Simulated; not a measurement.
# C2Cl2O4Pb2, PBEsol: a self-consistent calculation at fixed positions

Program: an electronic-structure code (development build), plane waves with its own PAW datasets. The cell is a slab in vacuum. It was generated, and needn't be a real material.

## Input

Lengths are in Å, energies in eV and positions fractional. Keys for the starting density, mixing and convergence are left out.

```yaml
crystal:
  lattice:
    - [4.159847, 0.0, 0.0]
    - [-0.66271, -10.546329, 0.0]
    - [0.0, 0.0, 11.794994]
  atoms:
    - { symbol: C, position: [0.382727, 0.392186, 0.210747] }
    - { symbol: C, position: [0.605337, 0.436304, 0.116554] }
    - { symbol: Cl, position: [0.231, 0.95325, 0.283813] }
    - { symbol: Cl, position: [0.688936, 0.8645, 0.036693] }
    - { symbol: O, position: [0.337438, 0.271026, 0.215582] }
    - { symbol: O, position: [0.220058, 0.474322, 0.253869] }
    - { symbol: O, position: [0.669384, 0.557136, 0.103407] }
    - { symbol: O, position: [0.763958, 0.356817, 0.056078] }
    - { symbol: Pb, position: [0.755748, 0.140396, 0.15285] }
    - { symbol: Pb, position: [0.219192, 0.683555, 0.160087] }
kpoints:
  mp_grid: { grid: [4, 2, 1], shift: [0.0, 0.5, 0.0] }
magnetization:
  spin_polarized: false
scf:
  occupations: { method: gaussian, width: 0.0516 }
  lower_state_search: "off"
hamiltonian:
  pseudopotentials: { kind: paw }
  xc: pbesol
basis:
  ecutwfc: 420
```

## Result

- Free energy: -28367.8521 eV per cell, -2836.7852 eV per atom (its zero depends on the PAW datasets)
- Energy extrapolated to zero smearing: -28367.8521 eV per cell
- Valence electrons: 74
- k-points at the start of the run: 4
- Spin: not polarised

Electrons near each atom are the smooth valence density's integral over a sphere (radii in Å: C 1.06, Cl 1.28, O 0.95, Pb 1.40). The spheres may overlap, only waves up to 11 Å⁻¹ are summed, and the values aren't ionic charges.

| Atom | Electrons |
|---|---|
| C 1 | 5.62 |
| C 2 | 5.30 |
| Cl 3 | 6.09 |
| Cl 4 | 6.11 |
| O 5 | 5.89 |
| O 6 | 5.93 |
| O 7 | 5.87 |
| O 8 | 5.81 |
| Pb 9 | 11.70 |
| Pb 10 | 11.72 |

Long-wave Fourier components of the smooth valence density, as its integral over the cell times exp(-iG·r), in electrons:

| h k l | d, Å | Re | Im |
|---|---|---|---|
| 0 0 1 | 11.795 | 34.8 | -53.5 |
| 0 1 0 | 10.546 | -8.20 | -4.22 |
| 0 1 1 | 7.862 | -11.6 | 6.14 |
| 0 1 -1 | 7.862 | -0.93 | -7.02 |
| 0 0 2 | 5.897 | -16.2 | -37.0 |
| 0 2 0 | 5.273 | 0.44 | 0.70 |
| 0 1 2 | 5.147 | -1.15 | 14.9 |
| 0 1 -2 | 5.147 | 4.70 | -3.63 |
| 0 2 1 | 4.814 | -7.62 | -1.45 |
| 0 2 -1 | 4.814 | -0.48 | 0.44 |
| 1 0 0 | 4.152 | -7.04 | -0.10 |
| 1 -1 0 | 3.948 | -6.54 | 2.48 |
| 0 0 3 | 3.932 | -17.4 | -2.99 |
| 0 2 2 | 3.931 | -11.7 | 12.5 |

This state isn't known to be the ground state.
